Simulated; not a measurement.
# Ru4Mn2, PBE: a self-consistent calculation at fixed positions

Program: an electronic-structure code (development build), plane waves with its own PAW datasets. The cell is a known structure type with other elements put in, then strained and with its atoms displaced. It was generated, and needn't be a real material.

## Input

Lengths are in Å, energies in eV and positions fractional. Keys for the starting density, mixing and convergence are left out.

```yaml
crystal:
  lattice:
    - [0.001574, 3.474026, 3.471635]
    - [3.513575, 0.006197, 3.467011]
    - [3.523974, 3.479801, -0.004202]
  symmetry: { detect: false, time_reversal: true }
  atoms:
    - { symbol: Ru, position: [0.627193, 0.610508, 0.647137], spin: 2.0 }
    - { symbol: Ru, position: [0.119895, 0.631578, 0.622648], spin: 2.0 }
    - { symbol: Ru, position: [0.619643, 0.658641, 0.12181], spin: 2.0 }
    - { symbol: Ru, position: [0.634845, 0.096657, 0.643459], spin: 2.0 }
    - { symbol: Mn, position: [0.003402, 0.001766, 0.987599], spin: 4.5 }
    - { symbol: Mn, position: [0.23648, 0.242838, 0.277137], spin: 4.5 }
kpoints:
  mp_grid: { grid: [5, 5, 5], shift: [0.5, 0.0, 0.0] }
magnetization:
  spin_polarized: true
  magnetic_field: 3.38
scf:
  occupations: { method: fermi_dirac, width: 0.0654 }
  lower_state_search: standard
hamiltonian:
  pseudopotentials: { kind: paw }
  xc: pbe
basis:
  ecutwfc: 420
```

## Result

- Free energy: -31309.0390 eV per cell, -5218.1732 eV per atom (its zero depends on the PAW datasets)
- Energy extrapolated to zero smearing: -31308.9780 eV per cell
- Valence electrons: 94
- k-points at the start of the run: 63
- Spin: collinear
- Total spin moment of the cell: about 0.2 μB

Electrons near each atom are the smooth valence density's integral over a sphere (radii in Å: Ru 1.40, Mn 1.40). The spheres may overlap, only waves up to 11 Å⁻¹ are summed, and the values aren't ionic charges. The spin moments are the program's own, from other spheres that don't overlap.

| Atom | Electrons | Spin moment, μB |
|---|---|---|
| Ru 1 | 15.68 | 0.05 |
| Ru 2 | 15.70 | 0.06 |
| Ru 3 | 15.73 | 0.02 |
| Ru 4 | 15.79 | -0.01 |
| Mn 5 | 14.27 | -3.47 |
| Mn 6 | 14.23 | 3.53 |

Long-wave Fourier components of the smooth valence density, as its integral over the cell times exp(-iG·r), in electrons:

| h k l | d, Å | Re | Im |
|---|---|---|---|
| 0 0 1 | 4.035 | -4.57 | 8.00 |
| 1 1 1 | 4.028 | -5.00 | -3.43 |
| 1 0 0 | 4.026 | -3.14 | 5.22 |
| 0 1 0 | 4.019 | -1.33 | 7.45 |
| 0 1 1 | 3.518 | 0.64 | 1.96 |
| 1 0 1 | 3.474 | -4.68 | 1.88 |
| 1 1 0 | 3.471 | -2.17 | -1.71 |
| 1 1 2 | 2.476 | 18.0 | 1.11 |
| 1 0 -1 | 2.474 | 17.6 | 2.56 |
| 1 2 1 | 2.468 | 17.6 | -4.40 |
| 1 -1 0 | 2.468 | 18.0 | 2.67 |
| 2 1 1 | 2.456 | 17.9 | -0.52 |
| 0 1 -1 | 2.455 | 18.0 | 1.96 |
| 0 1 2 | 2.120 | 20.3 | 16.1 |

This state isn't known to be the ground state.
